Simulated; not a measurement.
# Sc2Al2O2C2, PBE: a self-consistent calculation at fixed positions

Program: an electronic-structure code (development build), plane waves with its own PAW datasets. The cell is strained, with displaced atoms. It was generated, and needn't be a real material.

## Input

Lengths are in Å, energies in eV and positions fractional. Keys for the starting density, mixing and convergence are left out.

```yaml
crystal:
  lattice:
    - [1.637572, 2.840793, 0.014043]
    - [-1.665557, 2.856951, 0.044645]
    - [-0.08491, -1.794906, 10.235577]
  atoms:
    - { symbol: Sc, position: [0.011011, 0.98639, 0.998245] }
    - { symbol: Sc, position: [0.539956, 0.488614, 0.478236] }
    - { symbol: Al, position: [0.731739, 0.717817, 0.211798] }
    - { symbol: Al, position: [0.250073, 0.249378, 0.768247] }
    - { symbol: O, position: [0.177591, 0.203627, 0.620741] }
    - { symbol: O, position: [0.813712, 0.796919, 0.414866] }
    - { symbol: C, position: [0.607394, 0.674821, 0.871439] }
    - { symbol: C, position: [0.405889, 0.342674, 0.149427] }
kpoints:
  mp_grid: { grid: [6, 6, 2], shift: [0.0, 0.5, 0.0] }
magnetization:
  spin_polarized: false
scf:
  occupations: { method: fermi_dirac, width: 0.0132 }
  lower_state_search: "off"
hamiltonian:
  pseudopotentials: { kind: paw }
  xc: pbe
basis:
  ecutwfc: 420
```

## Result

- Free energy: -6989.5963 eV per cell, -873.6995 eV per atom (its zero depends on the PAW datasets)
- Energy extrapolated to zero smearing: -6989.5961 eV per cell
- Valence electrons: 48
- k-points at the start of the run: 36
- Spin: not polarised

Electrons near each atom are the smooth valence density's integral over a sphere (radii in Å: Sc 1.40, Al 1.40, O 0.95, C 1.06). The spheres may overlap, only waves up to 11 Å⁻¹ are summed, and the values aren't ionic charges.

| Atom | Electrons |
|---|---|
| Sc 1 | 9.86 |
| Sc 2 | 10.07 |
| Al 3 | 2.84 |
| Al 4 | 3.99 |
| O 5 | 5.86 |
| O 6 | 5.83 |
| C 7 | 3.83 |
| C 8 | 3.91 |

Long-wave Fourier components of the smooth valence density, as its integral over the cell times exp(-iG·r), in electrons:

| h k l | d, Å | Re | Im |
|---|---|---|---|
| 0 0 1 | 10.252 | -3.19 | -0.47 |
| 0 0 2 | 5.126 | 15.7 | 1.57 |
| 0 0 3 | 3.417 | -1.80 | -2.74 |
| 0 1 0 | 2.864 | 0.11 | 0.16 |
| 1 0 0 | 2.832 | -0.02 | 1.29 |
| 1 1 -1 | 2.831 | -1.87 | 2.32 |
| 1 1 0 | 2.811 | 4.11 | -1.20 |
| 0 1 -1 | 2.807 | 5.86 | -0.73 |
| 1 0 -1 | 2.801 | 2.86 | -3.83 |
| 0 1 1 | 2.711 | 10.5 | 2.12 |
| 1 0 1 | 2.664 | 9.49 | -0.54 |
| 1 1 -2 | 2.653 | 10.6 | -1.79 |
| 1 1 1 | 2.605 | 10.9 | -0.91 |
| 1 0 -2 | 2.588 | 11.4 | 4.65 |

This state isn't known to be the ground state.
